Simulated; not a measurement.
# BiCuN3O6, a composed functional: a self-consistent calculation at fixed positions

Program: an electronic-structure code (development build), plane waves with its own PAW datasets. The cell is a known structure type with other elements put in, at an estimated volume. It was generated, and needn't be a real material.

## Input

Lengths are in Å, energies in eV and positions fractional. Keys for the starting density, mixing and convergence are left out.

```yaml
crystal:
  lattice:
    - [5.18489121, 0.0, 0.0]
    - [0.0, 5.18489121, 0.0]
    - [0.0, 0.0, 5.18489121]
  atoms:
    - { symbol: Bi, position: [0.0, 0.0, 0.0] }
    - { symbol: Cu, position: [0.5, 0.5, 0.5] }
    - { symbol: "N", position: [0.0, 0.5, 0.5] }
    - { symbol: "N", position: [0.5, 0.0, 0.5] }
    - { symbol: "N", position: [0.5, 0.5, 0.0] }
    - { symbol: O, position: [0.0, 0.24, 0.5] }
    - { symbol: O, position: [0.0, 0.76, 0.5] }
    - { symbol: O, position: [0.5, 0.0, 0.24] }
    - { symbol: O, position: [0.5, 0.0, 0.76] }
    - { symbol: O, position: [0.24, 0.5, 0.0] }
    - { symbol: O, position: [0.76, 0.5, 0.0] }
kpoints:
  mp_grid: { grid: [4, 4, 4], shift: [0.5, 0.5, 0.5] }
magnetization:
  spin_polarized: false
scf:
  occupations: { method: fermi_dirac, width: 0.0201 }
  lower_state_search: "off"
hamiltonian:
  pseudopotentials: { kind: paw }
  xc: { exchange: rpbe, correlation: lyp }
basis:
  ecutwfc: 420
```

## Result

- Free energy: -23579.0465 eV per cell, -2143.5497 eV per atom (its zero depends on the PAW datasets)
- Energy extrapolated to zero smearing: -23579.0348 eV per cell
- Valence electrons: 85
- k-points at the start of the run: 4
- Spin: not polarised

Electrons near each atom are the smooth valence density's integral over a sphere (radii in Å: Bi 1.40, Cu 1.40, N 1.02, O 0.95). The spheres may overlap, only waves up to 11 Å⁻¹ are summed, and the values aren't ionic charges.

| Atom | Electrons |
|---|---|
| Bi 1 | 12.46 |
| Cu 2 | 17.97 |
| N 3 | 5.37 |
| N 4 | 5.37 |
| N 5 | 5.37 |
| O 6 | 5.66 |
| O 7 | 5.66 |
| O 8 | 5.66 |
| O 9 | 5.66 |
| O 10 | 5.66 |
| O 11 | 5.66 |

Long-wave Fourier components of the smooth valence density, as its integral over the cell times exp(-iG·r), in electrons:

| h k l | d, Å | Re | Im |
|---|---|---|---|
| 0 0 1 | 5.185 | -9.09 | 0.00 |
| 0 1 0 | 5.185 | -9.09 | 0.00 |
| 1 0 0 | 5.185 | -9.09 | 0.00 |
| 0 1 1 | 3.666 | 11.8 | 0.00 |
| 0 1 -1 | 3.666 | 11.8 | 0.00 |
| 1 0 1 | 3.666 | 11.8 | 0.00 |
| 1 0 -1 | 3.666 | 11.8 | 0.00 |
| 1 1 0 | 3.666 | 11.8 | 0.00 |
| 1 -1 0 | 3.666 | 11.8 | 0.00 |
| 1 1 1 | 2.994 | 0.91 | 0.00 |
| 1 1 -1 | 2.994 | 0.91 | 0.00 |
| 1 -1 1 | 2.994 | 0.91 | 0.00 |
| 1 -1 -1 | 2.994 | 0.91 | 0.00 |
| 0 0 2 | 2.592 | 36.0 | 0.00 |

This state isn't known to be the ground state.
